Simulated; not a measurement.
# Y2Ru4Si4, PBE: a self-consistent calculation at fixed positions

Program: an electronic-structure code (development build), plane waves with its own PAW datasets. The cell is a slab in vacuum. It was generated, and needn't be a real material.

## Input

Lengths are in Å, energies in eV and positions fractional. Keys for the starting density, mixing and convergence are left out.

```yaml
crystal:
  lattice:
    - [4.160837, 0.0, 0.0]
    - [2.522959, 5.153797, 0.0]
    - [0.0, 0.0, 15.643701]
  atoms:
    - { symbol: "Y", position: [0.00812, 0.026858, 0.006322] }
    - { symbol: "Y", position: [0.923071, 0.30491, 0.287091] }
    - { symbol: Ru, position: [0.209248, 0.695478, 0.210692] }
    - { symbol: Ru, position: [0.130809, 0.028364, 0.445886] }
    - { symbol: Ru, position: [0.683827, 0.633164, 0.092761] }
    - { symbol: Ru, position: [0.637454, 0.86937, 0.331374] }
    - { symbol: Si, position: [0.377347, 0.363627, 0.121097] }
    - { symbol: Si, position: [0.246773, 0.670031, 0.362647] }
    - { symbol: Si, position: [0.582709, 0.944356, 0.176162] }
    - { symbol: Si, position: [0.454359, 0.264539, 0.428611] }
kpoints:
  mp_grid: { grid: [5, 4, 1], shift: [0.0, 0.5, 0.0] }
magnetization:
  spin_polarized: false
scf:
  occupations: { method: fermi_dirac }
  lower_state_search: "off"
hamiltonian:
  pseudopotentials: { kind: paw }
  xc: pbe
basis:
  ecutwfc: 420
```

## Result

- Free energy: -33755.4949 eV per cell, -3375.5495 eV per atom (its zero depends on the PAW datasets)
- Energy extrapolated to zero smearing: -33755.3570 eV per cell
- Valence electrons: 102
- k-points at the start of the run: 10
- Spin: not polarised

Electrons near each atom are the smooth valence density's integral over a sphere (radii in Å: Y 1.40, Ru 1.40, Si 1.40). The spheres may overlap, only waves up to 11 Å⁻¹ are summed, and the values aren't ionic charges.

| Atom | Electrons |
|---|---|
| Y 1 | 8.69 |
| Y 2 | 8.92 |
| Ru 3 | 15.50 |
| Ru 4 | 15.26 |
| Ru 5 | 15.37 |
| Ru 6 | 15.42 |
| Si 7 | 3.78 |
| Si 8 | 4.12 |
| Si 9 | 4.19 |
| Si 10 | 3.59 |

Long-wave Fourier components of the smooth valence density, as its integral over the cell times exp(-iG·r), in electrons:

| h k l | d, Å | Re | Im |
|---|---|---|---|
| 0 0 1 | 15.644 | 1.10 | -64.2 |
| 0 0 2 | 7.822 | -2.71 | 4.58 |
| 0 0 3 | 5.215 | 5.86 | -14.7 |
| 0 1 0 | 5.154 | 13.0 | 19.6 |
| 0 1 1 | 4.895 | 1.83 | 8.24 |
| 0 1 -1 | 4.895 | -33.5 | 9.76 |
| 0 1 2 | 4.304 | 22.8 | 11.0 |
| 0 1 -2 | 4.304 | 4.04 | -31.6 |
| 1 1 0 | 3.965 | 6.06 | -16.8 |
| 0 0 4 | 3.911 | 1.42 | -1.45 |
| 1 1 1 | 3.844 | -3.09 | 1.81 |
| 1 1 -1 | 3.844 | 8.54 | 0.34 |
| 1 0 0 | 3.737 | 6.12 | -0.10 |
| 0 1 3 | 3.666 | 10.1 | -7.99 |

This state isn't known to be the ground state.
